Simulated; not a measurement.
# Cl10Be2, a composed functional: a self-consistent calculation at fixed positions

Program: an electronic-structure code (development build), plane waves with its own PAW datasets. The cell is a known structure type with other elements put in, at an estimated volume. It was generated, and needn't be a real material.

## Input

Lengths are in Å, energies in eV and positions fractional. Keys for the starting density, mixing and convergence are left out.

```yaml
crystal:
  lattice:
    - [3.821585, 5.442282, 0.0]
    - [3.821585, -5.442282, 0.0]
    - [2.129011, 0.0, -7.729325]
  atoms:
    - { symbol: Cl, position: [0.2885, 0.7115, 0.75] }
    - { symbol: Cl, position: [0.7115, 0.2885, 0.25] }
    - { symbol: Cl, position: [0.3818, 0.2544, 0.6635] }
    - { symbol: Cl, position: [0.7456, 0.6182, 0.8365] }
    - { symbol: Cl, position: [0.6182, 0.7456, 0.3365] }
    - { symbol: Cl, position: [0.2544, 0.3818, 0.1635] }
    - { symbol: Cl, position: [0.1234, 0.8654, 0.4376] }
    - { symbol: Cl, position: [0.1346, 0.8766, 0.0624] }
    - { symbol: Cl, position: [0.8766, 0.1346, 0.5624] }
    - { symbol: Cl, position: [0.8654, 0.1234, 0.9376] }
    - { symbol: Be, position: [0.0717, 0.9283, 0.75] }
    - { symbol: Be, position: [0.9283, 0.0717, 0.25] }
kpoints:
  mp_grid: { grid: [3, 3, 3], shift: [0.0, 0.0, 0.5] }
magnetization:
  spin_polarized: false
scf:
  occupations: { method: methfessel_paxton, width: 0.0307 }
  lower_state_search: "off"
hamiltonian:
  pseudopotentials: { kind: paw }
  xc: { exchange: { rpbe: 0.17, pbe: 0.83 }, correlation: pbe }
basis:
  ecutwfc: 420
```

## Result

- Free energy: -10986.3672 eV per cell, -915.5306 eV per atom (its zero depends on the PAW datasets)
- Energy extrapolated to zero smearing: -10986.3668 eV per cell
- Valence electrons: 74
- k-points at the start of the run: 10
- Spin: not polarised

Electrons near each atom are the smooth valence density's integral over a sphere (radii in Å: Cl 1.28, Be 1.31). The spheres may overlap, only waves up to 11 Å⁻¹ are summed, and the values aren't ionic charges.

| Atom | Electrons |
|---|---|
| Cl 1 | 5.94 |
| Cl 2 | 5.94 |
| Cl 3 | 5.98 |
| Cl 4 | 5.98 |
| Cl 5 | 5.98 |
| Cl 6 | 5.98 |
| Cl 7 | 5.96 |
| Cl 8 | 5.96 |
| Cl 9 | 5.96 |
| Cl 10 | 5.96 |
| Be 11 | 1.33 |
| Be 12 | 1.33 |

Long-wave Fourier components of the smooth valence density, as its integral over the cell times exp(-iG·r), in electrons:

| h k l | d, Å | Re | Im |
|---|---|---|---|
| 0 1 0 | 6.102 | 6.59 | 0.00 |
| 1 0 0 | 6.102 | 6.59 | 0.00 |
| 1 -1 0 | 5.442 | 6.03 | 0.00 |
| 0 1 1 | 5.402 | -6.14 | 0.00 |
| 1 0 1 | 5.402 | 6.14 | 0.00 |
| 1 -1 1 | 4.450 | 1.49 | 0.00 |
| 1 -1 -1 | 4.450 | -1.49 | 0.00 |
| 0 1 -1 | 4.347 | -1.05 | 0.00 |
| 1 0 -1 | 4.347 | 1.05 | 0.00 |
| 0 0 2 | 3.865 | -6.03 | 0.00 |
| 1 1 0 | 3.684 | 15.3 | 0.00 |
| 0 1 2 | 3.648 | -0.65 | 0.00 |
| 1 0 2 | 3.648 | -0.65 | 0.00 |
| 1 -2 0 | 3.255 | -8.63 | 0.00 |

This state isn't known to be the ground state.
